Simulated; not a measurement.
# V2Cl2O2, r2SCAN0: a self-consistent calculation at fixed positions

Program: an electronic-structure code (development build), plane waves with its own PAW datasets. The cell matches entry 2106692 of the Crystallography Open Database, at 1.031 times its volume per atom.

## Input

Lengths are in Å, energies in eV and positions fractional. Keys for the starting density, mixing and convergence are left out.

```yaml
crystal:
  lattice:
    - [3.818176, 0.0, 0.0]
    - [0.0, 3.333328, 0.0]
    - [0.0, 0.0, 7.989887]
  atoms:
    - { symbol: V, position: [0.0, 0.5, 0.1148], spin: 2.0 }
    - { symbol: V, position: [0.5, 0.0, 0.8852], spin: 2.0 }
    - { symbol: Cl, position: [0.0, 0.0, 0.3279] }
    - { symbol: Cl, position: [0.5, 0.5, 0.6721] }
    - { symbol: O, position: [0.0, 0.0, 0.9542] }
    - { symbol: O, position: [0.5, 0.5, 0.0458] }
kpoints:
  mp_grid: { grid: [5, 5, 3], shift: [0, 0, 0] }
magnetization:
  spin_polarized: true
scf:
  occupations: { method: fermi_dirac }
hamiltonian:
  pseudopotentials: { kind: paw }
  xc: r2scan0
basis:
  ecutwfc: 500
```

## Result

- Free energy: -9143.1525 eV per cell, -1523.8588 eV per atom (its zero depends on the PAW datasets)
- Energy extrapolated to zero smearing: -9143.1525 eV per cell
- Valence electrons: 52
- k-points at the start of the run: 18
- Spin: collinear
- Total spin moment of the cell: about 4.0 μB

Electrons near each atom are the smooth valence density's integral over a sphere (radii in Å: V 1.40, Cl 1.28, O 0.95). The spheres may overlap, only waves up to 11 Å⁻¹ are summed, and the values aren't ionic charges. The spin moments are the program's own, from other spheres that don't overlap.

| Atom | Electrons | Spin moment, μB |
|---|---|---|
| V 1 | 12.37 | 1.57 |
| V 2 | 12.37 | 1.57 |
| Cl 3 | 6.30 | 0.00 |
| Cl 4 | 6.30 | 0.00 |
| O 5 | 5.82 | 0.02 |
| O 6 | 5.82 | 0.02 |

Long-wave Fourier components of the smooth valence density, as its integral over the cell times exp(-iG·r), in electrons:

| h k l | d, Å | Re | Im |
|---|---|---|---|
| 0 0 1 | 7.990 | 23.0 | 0.00 |
| 0 0 2 | 3.995 | 5.83 | 0.00 |
| 1 0 1 | 3.445 | 0.00 | -16.4 |
| 1 0 -1 | 3.445 | 0.00 | 16.4 |
| 0 1 1 | 3.076 | 0.00 | 7.03 |
| 0 1 -1 | 3.076 | 0.00 | -7.03 |
| 1 0 2 | 2.760 | 0.00 | -5.69 |
| 1 0 -2 | 2.760 | 0.00 | 5.69 |
| 0 0 3 | 2.663 | 2.78 | 0.00 |
| 0 1 2 | 2.559 | 0.00 | 23.2 |
| 0 1 -2 | 2.559 | 0.00 | -23.2 |
| 1 1 0 | 2.511 | -1.20 | 0.00 |
| 1 -1 0 | 2.511 | -1.20 | 0.00 |
| 1 1 1 | 2.396 | -5.16 | 0.00 |

This state isn't known to be the ground state. A hybrid can settle in a wrong state on a partly filled d or f shell, so these values are doubtful.
